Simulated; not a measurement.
# Th2Cs4Cl12, r2SCAN: a self-consistent calculation at fixed positions

Program: an electronic-structure code (development build), plane waves with its own PAW datasets. The cell is disordered. It was generated, and needn't be a real material.

## Input

Lengths are in Å, energies in eV and positions fractional. Keys for the starting density, mixing and convergence are left out.

```yaml
crystal:
  lattice:
    - [8.653833, 2.003578, -0.864901]
    - [-0.129285, 8.772356, 0.317431]
    - [-0.028035, 0.95443, 8.031369]
  atoms:
    - { symbol: Th, position: [0.759933, 0.351668, 0.118344] }
    - { symbol: Th, position: [0.392208, 0.680898, 0.629904] }
    - { symbol: Cs, position: [0.009214, 0.515419, 0.751929] }
    - { symbol: Cs, position: [0.868256, 0.984289, 0.866395] }
    - { symbol: Cs, position: [0.321459, 0.600233, 0.146944] }
    - { symbol: Cs, position: [0.159085, 0.172408, 0.432679] }
    - { symbol: Cl, position: [0.682408, 0.954641, 0.222803] }
    - { symbol: Cl, position: [0.271423, 0.165562, 0.854143] }
    - { symbol: Cl, position: [0.522968, 0.237184, 0.387972] }
    - { symbol: Cl, position: [0.646514, 0.5029, 0.428663] }
    - { symbol: Cl, position: [0.67731, 0.724511, 0.074295] }
    - { symbol: Cl, position: [0.395914, 0.03978, 0.146355] }
    - { symbol: Cl, position: [0.524606, 0.013459, 0.626287] }
    - { symbol: Cl, position: [0.86032, 0.634244, 0.338981] }
    - { symbol: Cl, position: [0.677003, 0.370057, 0.728039] }
    - { symbol: Cl, position: [0.802721, 0.082304, 0.438726] }
    - { symbol: Cl, position: [0.443207, 0.896614, 0.90106] }
    - { symbol: Cl, position: [0.728586, 0.816414, 0.524934] }
kpoints:
  mp_grid: { grid: [2, 2, 3], shift: [0.5, 0.0, 0.0] }
magnetization:
  spin_polarized: false
scf:
  occupations: { method: fermi_dirac }
  lower_state_search: "off"
hamiltonian:
  pseudopotentials: { kind: paw }
  xc: r2scan
basis:
  ecutwfc: 500
```

## Result

- Free energy: -62240.5654 eV per cell, -3457.8092 eV per atom (its zero depends on the PAW datasets)
- Energy extrapolated to zero smearing: -62240.2608 eV per cell
- Valence electrons: 144
- k-points at the start of the run: 6
- Spin: not polarised

Electrons near each atom are the smooth valence density's integral over a sphere (radii in Å: Th 1.40, Cs 1.40, Cl 1.28). The spheres may overlap, only waves up to 11 Å⁻¹ are summed, and the values aren't ionic charges.

| Atom | Electrons |
|---|---|
| Th 1 | 8.29 |
| Th 2 | 8.29 |
| Cs 3 | 6.69 |
| Cs 4 | 6.68 |
| Cs 5 | 6.68 |
| Cs 6 | 6.68 |
| Cl 7 | 6.22 |
| Cl 8 | 6.20 |
| Cl 9 | 6.21 |
| Cl 10 | 6.28 |
| Cl 11 | 6.21 |
| Cl 12 | 6.18 |
| Cl 13 | 6.18 |
| Cl 14 | 6.20 |
| Cl 15 | 6.20 |
| Cl 16 | 6.25 |
| Cl 17 | 6.21 |
| Cl 18 | 6.23 |

Long-wave Fourier components of the smooth valence density, as its integral over the cell times exp(-iG·r), in electrons:

| h k l | d, Å | Re | Im |
|---|---|---|---|
| 1 0 0 | 8.681 | -25.7 | 25.2 |
| 0 1 0 | 8.460 | 7.29 | 1.01 |
| 0 0 1 | 7.944 | -8.73 | -3.93 |
| 1 1 0 | 6.864 | -12.4 | -8.50 |
| 0 1 1 | 6.367 | -0.36 | 4.37 |
| 1 0 -1 | 6.205 | -10.6 | -10.7 |
| 1 0 1 | 5.567 | 12.8 | -4.15 |
| 1 -1 0 | 5.483 | -5.30 | 2.37 |
| 0 1 -1 | 5.348 | 4.81 | 1.04 |
| 1 1 1 | 5.340 | 2.17 | -5.58 |
| 1 1 -1 | 5.059 | -5.23 | -7.06 |
| 1 -1 -1 | 4.950 | -2.36 | 5.90 |
| 2 0 0 | 4.340 | -16.4 | 7.76 |
| 2 1 0 | 4.263 | -9.62 | 9.94 |

This state isn't known to be the ground state.
